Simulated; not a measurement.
# Rb2I6Pt, a composed functional: a self-consistent calculation at fixed positions

Program: an electronic-structure code (development build), plane waves with its own PAW datasets. The cell is strained, with displaced atoms. It was generated, and needn't be a real material.

## Input

Lengths are in Å, energies in eV and positions fractional. Keys for the starting density, mixing and convergence are left out.

```yaml
crystal:
  lattice:
    - [-0.036307, 5.620128, 5.819448]
    - [5.522014, 0.11012, 5.67302]
    - [5.751249, 5.702936, -0.119115]
  atoms:
    - { symbol: Rb, position: [0.229721, 0.227934, 0.283592] }
    - { symbol: Rb, position: [0.74475, 0.748644, 0.751997] }
    - { symbol: I, position: [0.200429, 0.256995, 0.771586] }
    - { symbol: I, position: [0.741736, 0.784123, 0.239373] }
    - { symbol: I, position: [0.751259, 0.206583, 0.249895] }
    - { symbol: I, position: [0.264312, 0.775792, 0.777093] }
    - { symbol: I, position: [0.205828, 0.771348, 0.222519] }
    - { symbol: I, position: [0.732811, 0.276067, 0.731978] }
    - { symbol: Pt, position: [0.018047, 0.961731, 0.025961] }
kpoints:
  mp_grid: { grid: [3, 3, 3], shift: [0.5, 0.0, 0.5] }
magnetization:
  spin_polarized: false
scf:
  occupations: { method: fermi_dirac }
  lower_state_search: "off"
hamiltonian:
  pseudopotentials: { kind: paw }
  xc: { exchange: r2scan, correlation: pbesol }
basis:
  ecutwfc: 500
```

## Result

- Free energy: -64351.5874 eV per cell, -7150.1764 eV per atom (its zero depends on the PAW datasets)
- Energy extrapolated to zero smearing: -64351.5798 eV per cell
- Valence electrons: 138
- k-points at the start of the run: 14
- Spin: not polarised

Electrons near each atom are the smooth valence density's integral over a sphere (radii in Å: Rb 1.40, I 1.40, Pt 1.40). The spheres may overlap, only waves up to 11 Å⁻¹ are summed, and the values aren't ionic charges.

| Atom | Electrons |
|---|---|
| Rb 1 | 7.45 |
| Rb 2 | 7.45 |
| I 3 | 15.08 |
| I 4 | 15.11 |
| I 5 | 15.13 |
| I 6 | 15.19 |
| I 7 | 15.57 |
| I 8 | 15.08 |
| Pt 9 | 17.41 |

Long-wave Fourier components of the smooth valence density, as the integral over the cell of the density times exp(-iG·r), in electrons:

| h k l | d, Å | Re | Im |
|---|---|---|---|
| 0 0 1 | 6.732 | 20.9 | -2.49 |
| 1 0 0 | 6.598 | 21.6 | -0.34 |
| 1 1 1 | 6.551 | 33.0 | -0.52 |
| 0 1 0 | 6.379 | 24.8 | 3.73 |
| 1 1 0 | 5.801 | 30.3 | -0.20 |
| 0 1 1 | 5.648 | 31.2 | -2.33 |
| 1 0 1 | 5.604 | 30.6 | -12.8 |
| 1 0 -1 | 4.144 | 0.27 | -2.13 |
| 1 1 2 | 4.048 | 3.14 | -8.18 |
| 2 1 1 | 4.043 | 0.56 | -17.5 |
| 0 1 -1 | 4.019 | -1.03 | 20.2 |
| 1 2 1 | 3.956 | 3.14 | 8.04 |
| 1 -1 0 | 3.911 | -0.84 | -2.79 |
| 1 1 -1 | 3.530 | 1.20 | 3.23 |

This state isn't known to be the ground state.
